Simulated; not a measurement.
# As6Rh6Cr6, RPBE: a self-consistent calculation at fixed positions

Program: an electronic-structure code (development build), plane waves with its own PAW datasets. The cell is a crystal's, with a point defect. It was generated, and needn't be a real material.

## Input

Lengths are in Å, energies in eV and positions fractional. Keys for the starting density, mixing and convergence are left out.

```yaml
crystal:
  lattice:
    - [6.260572, -0.010672, 0.010865]
    - [-3.139529, 5.424897, -0.005219]
    - [0.012655, 0.000287, 7.273881]
  atoms:
    - { symbol: As, position: [0.276867, 0.991755, 0.998101] }
    - { symbol: Rh, position: [0.211983, 0.993419, 0.484955], spin: 1.0 }
    - { symbol: Rh, position: [0.727619, 0.74953, 0.00279], spin: -1.0 }
    - { symbol: Rh, position: [0.745185, 0.743707, 0.482479], spin: 1.0 }
    - { symbol: Rh, position: [0.005367, 0.278307, 0.996269], spin: -1.0 }
    - { symbol: Rh, position: [0.982205, 0.241579, 0.508898], spin: 1.0 }
    - { symbol: Cr, position: [0.577323, 0.993271, 0.229741], spin: -3.0 }
    - { symbol: Cr, position: [0.600122, 0.028921, 0.759352], spin: 3.0 }
    - { symbol: Cr, position: [0.422181, 0.415324, 0.240918], spin: -3.0 }
    - { symbol: Cr, position: [0.395767, 0.400857, 0.759753], spin: 3.0 }
    - { symbol: Cr, position: [0.018819, 0.599147, 0.236409], spin: -3.0 }
    - { symbol: Cr, position: [0.023057, 0.60429, 0.743313], spin: 3.0 }
    - { symbol: As, position: [0.98533, 0.9966, 0.246335] }
    - { symbol: As, position: [0.003911, 0.986473, 0.745283] }
    - { symbol: Rh, position: [0.330603, 0.663866, 0.006526], spin: -1.0 }
    - { symbol: As, position: [0.312978, 0.667804, 0.505327] }
    - { symbol: As, position: [0.681151, 0.337445, 0.999427] }
    - { symbol: As, position: [0.668158, 0.334772, 0.518062] }
kpoints:
  mp_grid: { grid: [4, 4, 3], shift: [0.5, 0.5, 0.0] }
magnetization:
  spin_polarized: true
scf:
  occupations: { method: cold, width: 0.0231 }
hamiltonian:
  pseudopotentials: { kind: paw }
  xc: rpbe
basis:
  ecutwfc: 420
```

## Result

- Free energy: -87924.1092 eV per cell, -4884.6727 eV per atom (its zero depends on the PAW datasets)
- Energy extrapolated to zero smearing: -87924.1092 eV per cell
- Valence electrons: 276
- k-points at the start of the run: 24
- Spin: collinear

Electrons near each atom are the smooth valence density's integral over a sphere (radii in Å: As 1.40, Rh 1.40, Cr 1.40). The spheres may overlap, only waves up to 11 Å⁻¹ are summed, and the values aren't ionic charges. The spin moments are the program's own, from other spheres that don't overlap.

| Atom | Electrons | Spin moment, μB |
|---|---|---|
| As 1 | 14.75 | 0.00 |
| Rh 2 | 16.93 | -0.01 |
| Rh 3 | 16.82 | -0.01 |
| Rh 4 | 16.79 | 0.01 |
| Rh 5 | 16.92 | 0.00 |
| Rh 6 | 16.81 | 0.03 |
| Cr 7 | 13.48 | -2.61 |
| Cr 8 | 13.45 | 2.64 |
| Cr 9 | 13.33 | -2.86 |
| Cr 10 | 13.36 | 2.78 |
| Cr 11 | 13.47 | -2.61 |
| Cr 12 | 13.55 | 2.43 |
| As 13 | 15.04 | 0.03 |
| As 14 | 14.91 | -0.04 |
| Rh 15 | 17.24 | -0.03 |
| As 16 | 14.59 | 0.00 |
| As 17 | 14.87 | 0.00 |
| As 18 | 14.64 | -0.01 |

Long-wave Fourier components of the smooth valence density, as its integral over the cell times exp(-iG·r), in electrons:

| h k l | d, Å | Re | Im |
|---|---|---|---|
| 0 0 1 | 7.274 | 4.64 | -0.50 |
| 1 -1 0 | 5.429 | 4.55 | 3.75 |
| 0 1 0 | 5.420 | 7.92 | 4.02 |
| 1 0 0 | 5.413 | 13.0 | -1.05 |
| 1 -1 1 | 4.357 | -6.16 | 3.24 |
| 1 0 1 | 4.349 | -9.12 | 1.45 |
| 0 1 1 | 4.346 | 1.88 | -0.26 |
| 0 1 -1 | 4.346 | -11.1 | 1.98 |
| 1 -1 -1 | 4.345 | -8.96 | 9.87 |
| 1 0 -1 | 4.336 | -11.3 | -2.77 |
| 0 0 2 | 3.637 | 33.0 | -5.38 |
| 1 -2 0 | 3.134 | 15.0 | -11.3 |
| 2 -1 0 | 3.130 | 11.4 | 10.4 |
| 1 1 0 | 3.125 | 20.3 | -0.99 |

This state isn't known to be the ground state.
